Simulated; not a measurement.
# Br5NaY, PBE: a self-consistent calculation at fixed positions

Program: an electronic-structure code (development build), plane waves with its own PAW datasets. The system is an isolated atom, molecule or cluster in a periodic box.

## Input

Lengths are in Å, energies in eV and positions fractional. Keys for the starting density, mixing and convergence are left out.

```yaml
crystal:
  lattice:
    - [12.012599, 0.0, 0.0]
    - [0.0, 13.945078, 0.0]
    - [0.0, 0.0, 12.173921]
  atoms:
    - { symbol: Br, position: [0.681454598, 0.55034797, 0.394433452] }
    - { symbol: Na, position: [0.373458478, 0.274402066, 0.678348094] }
    - { symbol: Br, position: [0.435545865, 0.459338385, 0.587006874] }
    - { symbol: Br, position: [0.631053166, 0.672027868, 0.685675763] }
    - { symbol: Br, position: [0.365795023, 0.605852587, 0.314324237] }
    - { symbol: Br, position: [0.318545402, 0.725597934, 0.604451702] }
    - { symbol: "Y", position: [0.498920426, 0.638983618, 0.501191648] }
kpoints:
  mp_grid: { grid: [1, 1, 1], shift: [0.0, 0.0, 0.0] }
magnetization:
  spin_polarized: false
scf:
  occupations: { method: fermi_dirac }
  lower_state_search: "off"
hamiltonian:
  pseudopotentials: { kind: paw }
  xc: pbe
basis:
  ecutwfc: 420
```

## Result

- Free energy: -19258.3418 eV per cell, -2751.1917 eV per atom (its zero depends on the PAW datasets)
- Energy extrapolated to zero smearing: -19258.2109 eV per cell
- Valence electrons: 55
- k-points at the start of the run: 1
- Spin: not polarised

Electrons near each atom are the smooth valence density's integral over a sphere (radii in Å: Br 1.40, Na 1.40, Y 1.40). The spheres may overlap, only waves up to 11 Å⁻¹ are summed, and the values aren't ionic charges.

| Atom | Electrons |
|---|---|
| Br 1 | 5.98 |
| Na 2 | 8.05 |
| Br 3 | 6.07 |
| Br 4 | 5.99 |
| Br 5 | 5.98 |
| Br 6 | 6.00 |
| Y 7 | 8.72 |

Long-wave Fourier components of the smooth valence density, as its integral over the cell times exp(-iG·r), in electrons:

| h k l | d, Å | Re | Im |
|---|---|---|---|
| 0 1 0 | 13.945 | -30.9 | 17.2 |
| 0 0 1 | 12.174 | -35.5 | 11.0 |
| 1 0 0 | 12.013 | -36.8 | -8.69 |
| 0 1 1 | 9.171 | 24.7 | -12.3 |
| 0 1 -1 | 9.171 | 17.5 | -13.5 |
| 1 1 0 | 9.101 | 18.0 | -9.92 |
| 1 -1 0 | 9.101 | 24.8 | 10.6 |
| 1 0 1 | 8.551 | 29.4 | -3.50 |
| 1 0 -1 | 8.551 | 19.7 | 13.2 |
| 1 1 1 | 7.289 | -18.9 | 2.89 |
| 1 1 -1 | 7.289 | -10.9 | 14.6 |
| 1 -1 1 | 7.289 | -12.7 | 0.64 |
| 1 -1 -1 | 7.289 | -18.4 | -16.3 |
| 0 2 0 | 6.973 | -6.38 | -19.6 |

This state isn't known to be the ground state.
